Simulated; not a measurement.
# V2Rb2Br6Cl, PBE: a self-consistent calculation at fixed positions

Program: an electronic-structure code (development build), plane waves with its own PAW datasets. The cell is a crystal's, with a point defect. It was generated, and needn't be a real material.

## Input

Lengths are in Å, energies in eV and positions fractional. Keys for the starting density, mixing and convergence are left out.

```yaml
crystal:
  lattice:
    - [7.706526, -0.051794, -0.024173]
    - [-3.898118, 6.717616, 0.033284]
    - [-0.020492, 0.02075, 6.589502]
  atoms:
    - { symbol: V, position: [0.979118, 0.013712, 0.02133] }
    - { symbol: V, position: [0.045549, 0.03383, 0.510268] }
    - { symbol: Rb, position: [0.323856, 0.645486, 0.731782] }
    - { symbol: Rb, position: [0.695304, 0.350173, 0.27618] }
    - { symbol: Br, position: [0.200051, 0.338379, 0.257468] }
    - { symbol: Br, position: [0.845787, 0.173013, 0.760319] }
    - { symbol: Br, position: [0.700865, 0.883961, 0.274927] }
    - { symbol: Br, position: [0.815378, 0.671829, 0.749788] }
    - { symbol: Br, position: [0.175135, 0.829944, 0.263273] }
    - { symbol: Br, position: [0.348808, 0.185851, 0.75103] }
    - { symbol: Cl, position: [0.29417, 0.617538, 0.295152] }
kpoints:
  mp_grid: { grid: [3, 3, 3], shift: [0.0, 0.0, 0.5] }
magnetization:
  spin_polarized: false
scf:
  occupations: { method: fermi_dirac }
  lower_state_search: "off"
hamiltonian:
  pseudopotentials: { kind: paw }
  xc: pbe
basis:
  ecutwfc: 420
```

## Result

- Free energy: -30141.3181 eV per cell, -2740.1198 eV per atom (its zero depends on the PAW datasets)
- Energy extrapolated to zero smearing: -30141.0276 eV per cell
- Valence electrons: 93
- k-points at the start of the run: 14
- Spin: not polarised

Electrons near each atom are the smooth valence density's integral over a sphere (radii in Å: V 1.40, Rb 1.40, Br 1.40, Cl 1.28). The spheres may overlap, only waves up to 11 Å⁻¹ are summed, and the values aren't ionic charges.

| Atom | Electrons |
|---|---|
| V 1 | 11.80 |
| V 2 | 11.79 |
| Rb 3 | 7.45 |
| Rb 4 | 7.42 |
| Br 5 | 6.67 |
| Br 6 | 6.09 |
| Br 7 | 6.15 |
| Br 8 | 6.05 |
| Br 9 | 6.21 |
| Br 10 | 6.08 |
| Cl 11 | 6.78 |

Long-wave Fourier components of the smooth valence density, as its integral over the cell times exp(-iG·r), in electrons:

| h k l | d, Å | Re | Im |
|---|---|---|---|
| 1 -1 0 | 6.717 | 19.9 | 8.06 |
| 0 1 0 | 6.691 | 16.2 | -0.79 |
| 1 0 0 | 6.640 | 20.2 | -6.90 |
| 0 0 1 | 6.589 | -5.09 | -6.29 |
| 1 -1 -1 | 4.724 | -1.19 | -1.61 |
| 0 1 1 | 4.710 | 3.30 | 0.69 |
| 1 -1 1 | 4.684 | 2.92 | 4.84 |
| 1 0 -1 | 4.682 | 3.56 | 6.01 |
| 0 1 -1 | 4.680 | 0.25 | -1.52 |
| 1 0 1 | 4.672 | -0.64 | 5.03 |
| 1 -2 0 | 3.883 | 25.3 | 4.24 |
| 2 -1 0 | 3.853 | 24.4 | 0.57 |
| 1 1 0 | 3.838 | 24.8 | 0.69 |
| 2 -2 0 | 3.358 | 1.38 | -0.15 |

This state isn't known to be the ground state.
